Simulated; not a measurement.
# WCrSr2O6, a composed functional: a self-consistent calculation at fixed positions

Program: an electronic-structure code (development build), plane waves with its own PAW datasets. The cell is a known structure type with other elements put in, at an estimated volume. It was generated, and needn't be a real material.

## Input

Lengths are in Å, energies in eV and positions fractional. Keys for the starting density, mixing and convergence are left out.

```yaml
crystal:
  lattice:
    - [0.0, 3.9403965, 3.9403965]
    - [3.9403965, 0.0, 3.9403965]
    - [3.9403965, 3.9403965, 0.0]
  atoms:
    - { symbol: W, position: [0.0, 0.0, 0.0] }
    - { symbol: Cr, position: [0.5, 0.5, 0.5] }
    - { symbol: Sr, position: [0.25, 0.25, 0.25] }
    - { symbol: Sr, position: [0.75, 0.75, 0.75] }
    - { symbol: O, position: [0.77, 0.23, 0.23] }
    - { symbol: O, position: [0.23, 0.77, 0.23] }
    - { symbol: O, position: [0.23, 0.77, 0.77] }
    - { symbol: O, position: [0.77, 0.23, 0.77] }
    - { symbol: O, position: [0.23, 0.23, 0.77] }
    - { symbol: O, position: [0.77, 0.77, 0.23] }
kpoints:
  mp_grid: { grid: [4, 4, 4], shift: [0.0, 0.0, 0.0] }
magnetization:
  spin_polarized: false
scf:
  occupations: { method: fermi_dirac }
  lower_state_search: "off"
hamiltonian:
  pseudopotentials: { kind: paw }
  xc: { exchange: r2scan, correlation: pbesol }
basis:
  ecutwfc: 500
```

## Result

- Free energy: -24348.9309 eV per cell, -2434.8931 eV per atom (its zero depends on the PAW datasets)
- Energy extrapolated to zero smearing: -24348.8128 eV per cell
- Valence electrons: 84
- k-points at the start of the run: 8
- Spin: not polarised

Electrons near each atom are the smooth valence density's integral over a sphere (radii in Å: W 1.40, Cr 1.40, Sr 1.40, O 0.95). The spheres may overlap, only waves up to 11 Å⁻¹ are summed, and the values aren't ionic charges.

| Atom | Electrons |
|---|---|
| W 1 | 14.92 |
| Cr 2 | 13.37 |
| Sr 3 | 8.01 |
| Sr 4 | 8.01 |
| O 5 | 5.89 |
| O 6 | 5.89 |
| O 7 | 5.89 |
| O 8 | 5.89 |
| O 9 | 5.89 |
| O 10 | 5.89 |

Long-wave Fourier components of the smooth valence density, as its integral over the cell times exp(-iG·r), in electrons:

| h k l | d, Å | Re | Im |
|---|---|---|---|
| 0 0 1 | 4.550 | 2.66 | 0.00 |
| 0 1 0 | 4.550 | 2.66 | 0.00 |
| 1 0 0 | 4.550 | 2.66 | 0.00 |
| 1 1 1 | 4.550 | 2.66 | 0.00 |
| 0 1 1 | 3.940 | 18.5 | 0.00 |
| 1 0 1 | 3.940 | 18.5 | 0.00 |
| 1 1 0 | 3.940 | 18.5 | 0.00 |
| 0 1 -1 | 2.786 | 15.8 | 0.00 |
| 1 0 -1 | 2.786 | 15.8 | 0.00 |
| 1 1 2 | 2.786 | 15.8 | 0.00 |
| 1 2 1 | 2.786 | 15.8 | 0.00 |
| 1 -1 0 | 2.786 | 15.8 | 0.00 |
| 2 1 1 | 2.786 | 15.8 | 0.00 |
| 0 1 2 | 2.376 | -3.45 | 0.00 |

This state isn't known to be the ground state.
